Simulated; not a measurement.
# Zn11P4Br12, r2SCAN: a self-consistent calculation at fixed positions

Program: an electronic-structure code (development build), plane waves with its own PAW datasets. The cell is a crystal's, with a point defect. It was generated, and needn't be a real material.

## Input

Lengths are in Å, energies in eV and positions fractional. Keys for the starting density, mixing and convergence are left out.

```yaml
crystal:
  lattice:
    - [3.670728, 6.342743, 0.050233]
    - [-3.760357, 6.448695, 6.949661]
    - [3.754888, -6.337129, 6.843342]
  atoms:
    - { symbol: Zn, position: [0.010705, 0.258953, 0.247609] }
    - { symbol: Zn, position: [0.012485, 0.752383, 0.740008] }
    - { symbol: Zn, position: [0.503725, 0.758875, 0.245386] }
    - { symbol: Zn, position: [0.488994, 0.263373, 0.754241] }
    - { symbol: Zn, position: [0.012491, 0.741316, 0.245341] }
    - { symbol: Zn, position: [0.013317, 0.238176, 0.744514] }
    - { symbol: Zn, position: [0.49256, 0.993855, 0.010181] }
    - { symbol: Zn, position: [0.460769, 0.511378, 0.496859] }
    - { symbol: Zn, position: [0.305112, 0.911221, 0.572272] }
    - { symbol: Zn, position: [0.648271, 0.081383, 0.404017] }
    - { symbol: Zn, position: [0.695671, 0.5889, 0.932903] }
    - { symbol: P, position: [0.296051, 0.597975, 0.246632] }
    - { symbol: P, position: [0.358447, 0.078921, 0.766284] }
    - { symbol: P, position: [0.6272, 0.926189, 0.226693] }
    - { symbol: P, position: [0.660781, 0.413008, 0.759508] }
    - { symbol: Br, position: [0.14896, 0.248745, 0.073751] }
    - { symbol: Br, position: [0.141291, 0.754366, 0.566118] }
    - { symbol: Br, position: [0.661879, 0.253918, 0.084006] }
    - { symbol: Br, position: [0.638951, 0.782233, 0.560305] }
    - { symbol: Br, position: [0.148816, 0.025834, 0.32675] }
    - { symbol: Br, position: [0.153631, 0.51733, 0.804122] }
    - { symbol: Br, position: [0.822918, 0.249445, 0.406512] }
    - { symbol: Br, position: [0.864854, 0.737273, 0.92095] }
    - { symbol: Br, position: [0.322039, 0.268234, 0.415837] }
    - { symbol: Br, position: [0.323143, 0.75027, 0.916375] }
    - { symbol: Br, position: [0.844332, 0.497769, 0.165976] }
    - { symbol: Br, position: [0.847861, 0.99181, 0.672715] }
kpoints:
  mp_grid: { grid: [3, 2, 2], shift: [0.5, 0.0, 0.5] }
magnetization:
  spin_polarized: false
scf:
  occupations: { method: fermi_dirac }
  lower_state_search: "off"
hamiltonian:
  pseudopotentials: { kind: paw }
  xc: r2scan
total_charge: -2
basis:
  ecutwfc: 500
```

## Result

- Free energy: -73132.5394 eV per cell, -2708.6126 eV per atom (its zero depends on the PAW datasets)
- Energy extrapolated to zero smearing: -73132.5393 eV per cell
- Valence electrons: 238
- k-points at the start of the run: 6
- Spin: not polarised

Electrons near each atom are the smooth valence density's integral over a sphere (radii in Å: Zn 1.40, P 1.39, Br 1.40). The spheres may overlap, only waves up to 11 Å⁻¹ are summed, and the values aren't ionic charges.

| Atom | Electrons |
|---|---|
| Zn 1 | 11.85 |
| Zn 2 | 11.91 |
| Zn 3 | 11.10 |
| Zn 4 | 11.14 |
| Zn 5 | 11.33 |
| Zn 6 | 10.99 |
| Zn 7 | 11.36 |
| Zn 8 | 11.01 |
| Zn 9 | 11.36 |
| Zn 10 | 11.23 |
| Zn 11 | 11.42 |
| P 12 | 4.62 |
| P 13 | 4.52 |
| P 14 | 4.82 |
| P 15 | 4.48 |
| Br 16 | 6.26 |
| Br 17 | 6.36 |
| Br 18 | 6.20 |
| Br 19 | 6.25 |
| Br 20 | 6.30 |
| Br 21 | 6.26 |
| Br 22 | 6.25 |
| Br 23 | 6.27 |
| Br 24 | 6.25 |
| Br 25 | 6.28 |
| Br 26 | 6.31 |
| Br 27 | 6.27 |

Long-wave Fourier components of the smooth valence density, as its integral over the cell times exp(-iG·r), in electrons:

| h k l | d, Å | Re | Im |
|---|---|---|---|
| 0 1 0 | 9.466 | 9.86 | 7.56 |
| 0 0 1 | 9.383 | -8.35 | 0.99 |
| 0 1 1 | 6.896 | -15.5 | -1.56 |
| 1 1 0 | 6.508 | -2.50 | -7.21 |
| 0 1 -1 | 6.454 | -12.2 | 8.20 |
| 1 0 -1 | 6.435 | -2.22 | 12.5 |
| 1 0 0 | 6.378 | -7.56 | 0.35 |
| 1 1 -1 | 6.367 | -11.8 | -18.1 |
| 0 2 0 | 4.733 | -38.7 | -7.26 |
| 1 2 0 | 4.716 | -29.1 | 3.44 |
| 1 1 1 | 4.700 | -42.5 | -8.06 |
| 0 0 2 | 4.692 | -27.4 | 5.67 |
| 1 -1 -1 | 4.665 | -32.5 | -18.8 |
| 1 0 -2 | 4.641 | -36.8 | 12.0 |

This state isn't known to be the ground state.
